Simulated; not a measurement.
# Br4Pb2Zr2S8, PBE: a self-consistent calculation at fixed positions

Program: an electronic-structure code (development build), plane waves with its own PAW datasets. The cell is a known structure type with other elements put in, then strained and with its atoms displaced. It was generated, and needn't be a real material.

## Input

Lengths are in Å, energies in eV and positions fractional. Keys for the starting density, mixing and convergence are left out.

```yaml
crystal:
  lattice:
    - [0.103752, 8.108186, 0.130256]
    - [7.531157, -3.956531, -0.095883]
    - [2.19574, -0.072386, -6.292958]
  atoms:
    - { symbol: Br, position: [0.605889, 0.498144, 0.752894] }
    - { symbol: Br, position: [0.120715, 0.503006, 0.7255] }
    - { symbol: Br, position: [0.376572, 0.489413, 0.240483] }
    - { symbol: Br, position: [0.870628, 0.486296, 0.282942] }
    - { symbol: Pb, position: [0.620947, 0.009258, 0.734311] }
    - { symbol: Pb, position: [0.386862, 0.998731, 0.263936] }
    - { symbol: Zr, position: [0.130258, 0.014763, 0.753275] }
    - { symbol: Zr, position: [0.888095, 0.97953, 0.26358] }
    - { symbol: S, position: [0.177825, 0.176884, 0.010027] }
    - { symbol: S, position: [0.998286, 0.792864, 0.511264] }
    - { symbol: S, position: [0.805242, 0.819018, 0.991694] }
    - { symbol: S, position: [0.0018, 0.2034, 0.493874] }
    - { symbol: S, position: [0.452674, 0.21189, 0.536944] }
    - { symbol: S, position: [0.229095, 0.767538, 0.958912] }
    - { symbol: S, position: [0.540485, 0.781056, 0.468402] }
    - { symbol: S, position: [0.761172, 0.208959, 0.025314] }
kpoints:
  mp_grid: { grid: [3, 3, 3], shift: [0.5, 0.5, 0.5] }
magnetization:
  spin_polarized: false
scf:
  occupations: { method: fermi_dirac, width: 0.0558 }
  lower_state_search: "off"
hamiltonian:
  pseudopotentials: { kind: paw }
  xc: pbe
total_charge: -1
basis:
  ecutwfc: 420
```

## Result

- Free energy: -50527.9601 eV per cell, -3157.9975 eV per atom (its zero depends on the PAW datasets)
- Energy extrapolated to zero smearing: -50527.8750 eV per cell
- Valence electrons: 129
- k-points at the start of the run: 14
- Spin: not polarised

Electrons near each atom are the smooth valence density's integral over a sphere (radii in Å: Br 1.40, Pb 1.40, Zr 1.40, S 1.32). The spheres may overlap, only waves up to 11 Å⁻¹ are summed, and the values aren't ionic charges.

| Atom | Electrons |
|---|---|
| Br 1 | 5.92 |
| Br 2 | 5.90 |
| Br 3 | 5.92 |
| Br 4 | 5.91 |
| Pb 5 | 11.92 |
| Pb 6 | 11.90 |
| Zr 7 | 10.10 |
| Zr 8 | 10.15 |
| S 9 | 5.41 |
| S 10 | 5.34 |
| S 11 | 5.31 |
| S 12 | 5.28 |
| S 13 | 5.25 |
| S 14 | 5.13 |
| S 15 | 5.19 |
| S 16 | 5.13 |

Long-wave Fourier components of the smooth valence density, as its integral over the cell times exp(-iG·r), in electrons:

| h k l | d, Å | Re | Im |
|---|---|---|---|
| 1 0 0 | 7.157 | 1.83 | -0.62 |
| 0 1 0 | 7.146 | 32.1 | -0.81 |
| 1 -1 0 | 6.946 | 2.05 | -0.24 |
| 0 0 1 | 6.282 | -4.34 | 0.81 |
| 0 1 1 | 5.769 | 1.01 | -0.03 |
| 1 -1 -1 | 5.173 | 0.62 | 1.60 |
| 1 0 1 | 5.084 | 3.40 | -1.05 |
| 1 0 -1 | 4.426 | 2.98 | -0.17 |
| 1 -1 1 | 4.273 | -0.34 | -0.59 |
| 1 1 0 | 4.171 | -2.08 | 0.86 |
| 0 1 -1 | 4.089 | -1.03 | -0.05 |
| 2 -1 0 | 4.051 | 2.81 | -0.35 |
| 1 -2 0 | 4.046 | -0.41 | -1.24 |
| 1 1 1 | 4.023 | 2.14 | 0.84 |

This state isn't known to be the ground state.
